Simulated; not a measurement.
# F6NaBiCs2, PBEsol with spin-orbit coupling: a self-consistent calculation at fixed positions

Program: an electronic-structure code (development build), plane waves with its own PAW datasets. The cell matches entry 1525828 of the Crystallography Open Database, at 1.024 times its volume per atom.

## Input

Lengths are in Å, energies in eV and positions fractional. Keys for the starting density, mixing and convergence are left out.

```yaml
crystal:
  lattice:
    - [0.0, 4.630934, 4.630934]
    - [4.630934, 0.0, 4.630934]
    - [4.630934, 4.630934, 0.0]
  atoms:
    - { symbol: F, position: [0.76, 0.24, 0.24] }
    - { symbol: F, position: [0.24, 0.76, 0.24] }
    - { symbol: F, position: [0.24, 0.76, 0.76] }
    - { symbol: F, position: [0.76, 0.24, 0.76] }
    - { symbol: F, position: [0.24, 0.24, 0.76] }
    - { symbol: F, position: [0.76, 0.76, 0.24] }
    - { symbol: Na, position: [0.5, 0.5, 0.5] }
    - { symbol: Bi, position: [0.0, 0.0, 0.0] }
    - { symbol: Cs, position: [0.25, 0.25, 0.25] }
    - { symbol: Cs, position: [0.75, 0.75, 0.75] }
kpoints:
  mp_grid: { grid: [4, 4, 4], shift: [0.0, 0.0, 0.0] }
magnetization:
  noncollinear: true
  spin_orbit: true
scf:
  occupations: { method: fermi_dirac, width: 0.0423 }
hamiltonian:
  pseudopotentials: { kind: paw_fr }
  xc: pbesol
basis:
  ecutwfc: 420
```

## Result

- Free energy: -29750.5848 eV per cell, -2975.0585 eV per atom (its zero depends on the PAW datasets)
- Energy extrapolated to zero smearing: -29750.5848 eV per cell
- Valence electrons: 84
- k-points at the start of the run: 8
- Spin: spinor wavefunctions, with every site's spin moment under 0.01 μB

Electrons near each atom are the smooth valence density's integral over a sphere (radii in Å: F 0.96, Na 1.40, Bi 1.40, Cs 1.40). The spheres may overlap, only waves up to 11 Å⁻¹ are summed, and the values aren't ionic charges.

| Atom | Electrons |
|---|---|
| F 1 | 6.67 |
| F 2 | 6.67 |
| F 3 | 6.67 |
| F 4 | 6.67 |
| F 5 | 6.67 |
| F 6 | 6.67 |
| Na 7 | 8.27 |
| Bi 8 | 12.78 |
| Cs 9 | 6.68 |
| Cs 10 | 6.68 |

Long-wave Fourier components of the smooth valence density, as its integral over the cell times exp(-iG·r), in electrons:

| h k l | d, Å | Re | Im |
|---|---|---|---|
| 0 0 1 | 5.347 | 6.24 | 0.00 |
| 0 1 0 | 5.347 | 6.24 | 0.00 |
| 1 0 0 | 5.347 | 6.24 | 0.00 |
| 1 1 1 | 5.347 | 6.24 | 0.00 |
| 0 1 1 | 4.631 | 20.6 | 0.00 |
| 1 0 1 | 4.631 | 20.6 | 0.00 |
| 1 1 0 | 4.631 | 20.6 | 0.00 |
| 0 1 -1 | 3.275 | 11.1 | 0.00 |
| 1 0 -1 | 3.275 | 11.1 | 0.00 |
| 1 1 2 | 3.275 | 11.1 | 0.00 |
| 1 2 1 | 3.275 | 11.1 | 0.00 |
| 1 -1 0 | 3.275 | 11.1 | 0.00 |
| 2 1 1 | 3.275 | 11.1 | 0.00 |
| 0 1 2 | 2.793 | 0.17 | 0.00 |

This state isn't known to be the ground state.
